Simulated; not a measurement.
# Pd4Lu3Pb2, a composed functional: a self-consistent calculation at fixed positions

Program: an electronic-structure code (development build), plane waves with its own PAW datasets. The cell is a crystal's, with a point defect. It was generated, and needn't be a real material.

## Input

Lengths are in Å, energies in eV and positions fractional. Keys for the starting density, mixing and convergence are left out.

```yaml
crystal:
  lattice:
    - [7.801456, -0.070374, 0.068627]
    - [-0.070374, 7.68897, -0.129709]
    - [0.031757, -0.060022, 3.512811]
  atoms:
    - { symbol: Pd, position: [0.373301, 0.863864, 0.03064] }
    - { symbol: Pd, position: [0.129806, 0.369522, 0.982567] }
    - { symbol: Pd, position: [0.619227, 0.122102, 0.022658] }
    - { symbol: Pd, position: [0.879324, 0.661826, 0.998882] }
    - { symbol: Lu, position: [0.170843, 0.666336, 0.532364] }
    - { symbol: Lu, position: [0.843755, 0.337949, 0.520737] }
    - { symbol: Lu, position: [0.65463, 0.836954, 0.540101] }
    - { symbol: Pb, position: [0.998993, 0.011196, 0.001795] }
    - { symbol: Pb, position: [0.495938, 0.498704, 0.014965] }
kpoints:
  mp_grid: { grid: [3, 3, 5], shift: [0.0, 0.5, 0.0] }
magnetization:
  spin_polarized: false
scf:
  occupations: { method: fermi_dirac }
  lower_state_search: "off"
hamiltonian:
  pseudopotentials: { kind: paw }
  xc: { exchange: b88, correlation: lda }
basis:
  ecutwfc: 420
```

## Result

- Free energy: -96819.1781 eV per cell, -10757.6865 eV per atom (its zero depends on the PAW datasets)
- Energy extrapolated to zero smearing: -96819.1030 eV per cell
- Valence electrons: 175
- k-points at the start of the run: 23
- Spin: not polarised

Electrons near each atom are the smooth valence density's integral over a sphere (radii in Å: Pd 1.40, Lu 1.40, Pb 1.40). The spheres may overlap, only waves up to 11 Å⁻¹ are summed, and the values aren't ionic charges.

| Atom | Electrons |
|---|---|
| Pd 1 | 17.40 |
| Pd 2 | 17.33 |
| Pd 3 | 17.33 |
| Pd 4 | 17.45 |
| Lu 5 | 22.96 |
| Lu 6 | 22.88 |
| Lu 7 | 22.98 |
| Pb 8 | 12.12 |
| Pb 9 | 12.11 |

Long-wave Fourier components of the smooth valence density, as its integral over the cell times exp(-iG·r), in electrons:

| h k l | d, Å | Re | Im |
|---|---|---|---|
| 1 0 0 | 7.800 | 10.6 | 16.6 |
| 0 1 0 | 7.685 | -8.98 | 22.2 |
| 1 -1 0 | 5.523 | -39.3 | 23.3 |
| 1 1 0 | 5.426 | -9.33 | 1.29 |
| 2 0 0 | 3.900 | -5.79 | -15.9 |
| 0 2 0 | 3.842 | -17.3 | 17.8 |
| 0 0 1 | 3.511 | 14.5 | 7.13 |
| 2 -1 0 | 3.503 | 2.27 | -0.43 |
| 1 -2 0 | 3.471 | -1.91 | 0.41 |
| 2 1 0 | 3.453 | 9.39 | -18.1 |
| 1 2 0 | 3.423 | -14.2 | -15.8 |
| 0 1 -1 | 3.235 | 14.4 | -9.37 |
| 1 0 1 | 3.223 | -10.4 | -9.35 |
| 1 0 -1 | 3.181 | -6.29 | -19.4 |

This state isn't known to be the ground state.
